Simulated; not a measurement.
# TlCs2F6Bi, a composed functional: a self-consistent calculation at fixed positions

Program: an electronic-structure code (development build), plane waves with its own PAW datasets. The cell is strained, with displaced atoms. It was generated, and needn't be a real material.

## Input

Lengths are in Å, energies in eV and positions fractional. Keys for the starting density, mixing and convergence are left out.

```yaml
crystal:
  lattice:
    - [-0.039248, 4.948872, 4.846435]
    - [4.976887, 0.035569, 4.771618]
    - [5.03937, 4.936538, -0.026914]
  atoms:
    - { symbol: Tl, position: [0.501453, 0.507235, 0.488384] }
    - { symbol: Cs, position: [0.246875, 0.259558, 0.24395] }
    - { symbol: Cs, position: [0.757312, 0.752482, 0.739908] }
    - { symbol: F, position: [0.767825, 0.228481, 0.248495] }
    - { symbol: F, position: [0.242515, 0.759107, 0.240162] }
    - { symbol: F, position: [0.245502, 0.78679, 0.760691] }
    - { symbol: F, position: [0.769608, 0.227748, 0.781995] }
    - { symbol: F, position: [0.225095, 0.216441, 0.782341] }
    - { symbol: F, position: [0.764134, 0.773226, 0.235048] }
    - { symbol: Bi, position: [0.996457, 0.006408, 0.996232] }
kpoints:
  mp_grid: { grid: [2, 2, 2], shift: [0, 0, 0] }
magnetization:
  spin_polarized: false
scf:
  occupations: { method: fermi_dirac, width: 0.0109 }
hamiltonian:
  pseudopotentials: { kind: paw }
  xc:
    exchange: pbe
    correlation: pbe
    exx: { coeff: 0.118, omega: 0.134 }
basis:
  ecutwfc: 420
```

## Result

The hybrid ran on the mesh above. Its free energy and density were then corrected to a 3×3×3 mesh, by adding the change that a PBE run showed between the two meshes.

- Free energy: -40047.2158 eV per cell, -4004.7216 eV per atom (its zero depends on the PAW datasets)
- Valence electrons: 88
- k-points at the start of the run: 8
- Spin: not polarised

Electrons near each atom are the smooth valence density's integral over a sphere (radii in Å: Tl 1.40, Cs 1.40, F 0.96, Bi 1.40). The spheres may overlap, only waves up to 11 Å⁻¹ are summed, and the values aren't ionic charges.

| Atom | Electrons |
|---|---|
| Tl 1 | 11.16 |
| Cs 2 | 6.67 |
| Cs 3 | 6.67 |
| F 4 | 6.68 |
| F 5 | 6.68 |
| F 6 | 6.68 |
| F 7 | 6.70 |
| F 8 | 6.72 |
| F 9 | 6.70 |
| Bi 10 | 12.64 |

Long-wave Fourier components of the smooth valence density, as its integral over the cell times exp(-iG·r), in electrons:

| h k l | d, Å | Re | Im |
|---|---|---|---|
| 1 0 0 | 5.734 | 5.42 | 0.32 |
| 0 0 1 | 5.713 | 5.41 | -0.79 |
| 1 1 1 | 5.673 | 6.95 | -0.47 |
| 0 1 0 | 5.618 | 7.15 | 0.07 |
| 0 1 1 | 5.027 | 23.2 | 0.24 |
| 1 0 1 | 4.925 | 23.1 | 0.83 |
| 1 1 0 | 4.822 | 23.3 | -2.07 |
| 1 1 2 | 3.526 | 13.8 | 4.12 |
| 1 0 -1 | 3.516 | 13.5 | -1.60 |
| 1 -1 0 | 3.509 | 13.5 | 1.90 |
| 2 1 1 | 3.462 | 13.3 | -1.00 |
| 1 2 1 | 3.444 | 14.0 | 0.28 |
| 0 1 -1 | 3.428 | 13.3 | -4.55 |
| 0 1 2 | 3.033 | 1.50 | -0.61 |

This state isn't known to be the ground state.
